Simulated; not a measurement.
# EuCo2Al9, a composed functional: a self-consistent calculation at fixed positions

Program: an electronic-structure code (development build), plane waves with its own PAW datasets. The cell is a slab in vacuum. It was generated, and needn't be a real material.

## Input

Lengths are in Å, energies in eV and positions fractional. Keys for the starting density, mixing and convergence are left out.

```yaml
crystal:
  lattice:
    - [7.750767, 0.0, 0.0]
    - [-0.019284, -3.811915, 0.0]
    - [0.0, 0.0, 22.45573634]
  atoms:
    - { symbol: Eu, position: [0.93551, 0.014709, 0.37852244] }
    - { symbol: Co, position: [0.436794, 0.0065, 0.48081439] }
    - { symbol: Co, position: [0.920739, 0.007475, 0.58621019] }
    - { symbol: Al, position: [0.672501, 0.010938, 0.5279741] }
    - { symbol: Al, position: [0.433861, 0.012195, 0.38088213] }
    - { symbol: Al, position: [0.163171, 0.005457, 0.5312044] }
    - { symbol: Al, position: [0.262714, 0.525918, 0.44376745] }
    - { symbol: Al, position: [0.935081, 0.499373, 0.5090655] }
    - { symbol: Al, position: [0.6046, 0.502205, 0.44503542] }
    - { symbol: Al, position: [0.098849, 0.51839, 0.62147757] }
    - { symbol: Al, position: [0.428584, 0.517364, 0.55608568] }
    - { symbol: Al, position: [0.738319, 0.511989, 0.61566318] }
kpoints:
  mp_grid: { grid: [3, 5, 1], shift: [0.5, 0.5, 0.0] }
magnetization:
  spin_polarized: false
scf:
  occupations: { method: gaussian, width: 0.2387 }
hamiltonian:
  pseudopotentials: { kind: paw }
  xc: { exchange: r2scan, correlation: pbe }
efield:
  axis: 3
  dipole_correction: true
basis:
  ecutwfc: 500
```

## Result

- Free energy: -23895.3288 eV per cell, -1991.2774 eV per atom (its zero depends on the PAW datasets)
- Energy extrapolated to zero smearing: -23895.2001 eV per cell
- Valence electrons: 78
- k-points at the start of the run: 8
- Spin: not polarised

Electrons near each atom are the smooth valence density's integral over a sphere (radii in Å: Eu 1.40, Co 1.39, Al 1.40). The spheres may overlap, only waves up to 11 Å⁻¹ are summed, and the values aren't ionic charges.

| Atom | Electrons |
|---|---|
| Eu 1 | 14.64 |
| Co 2 | 17.48 |
| Co 3 | 17.12 |
| Al 4 | 2.62 |
| Al 5 | 2.05 |
| Al 6 | 2.39 |
| Al 7 | 2.23 |
| Al 8 | 2.23 |
| Al 9 | 2.28 |
| Al 10 | 1.97 |
| Al 11 | 2.15 |
| Al 12 | 2.04 |

Long-wave Fourier components of the smooth valence density, as its integral over the cell times exp(-iG·r), in electrons:

| h k l | d, Å | Re | Im |
|---|---|---|---|
| 0 0 1 | 22.456 | -66.7 | -2.65 |
| 0 0 2 | 11.228 | 39.2 | 2.15 |
| 1 0 0 | 7.751 | 10.7 | 6.46 |
| 0 0 3 | 7.485 | -9.80 | 1.71 |
| 1 0 1 | 7.327 | -7.28 | -1.44 |
| 1 0 -1 | 7.327 | -3.37 | -6.45 |
| 1 0 2 | 6.378 | -3.63 | -8.66 |
| 1 0 -2 | 6.378 | -12.1 | 3.99 |
| 0 0 4 | 5.614 | -8.82 | -5.88 |
| 1 0 3 | 5.384 | 15.3 | 20.8 |
| 1 0 -3 | 5.384 | 28.6 | -2.34 |
| 1 0 4 | 4.547 | -21.7 | -30.2 |
| 1 0 -4 | 4.547 | -38.5 | 3.05 |
| 0 0 5 | 4.491 | 12.6 | 6.30 |

This state isn't known to be the ground state.
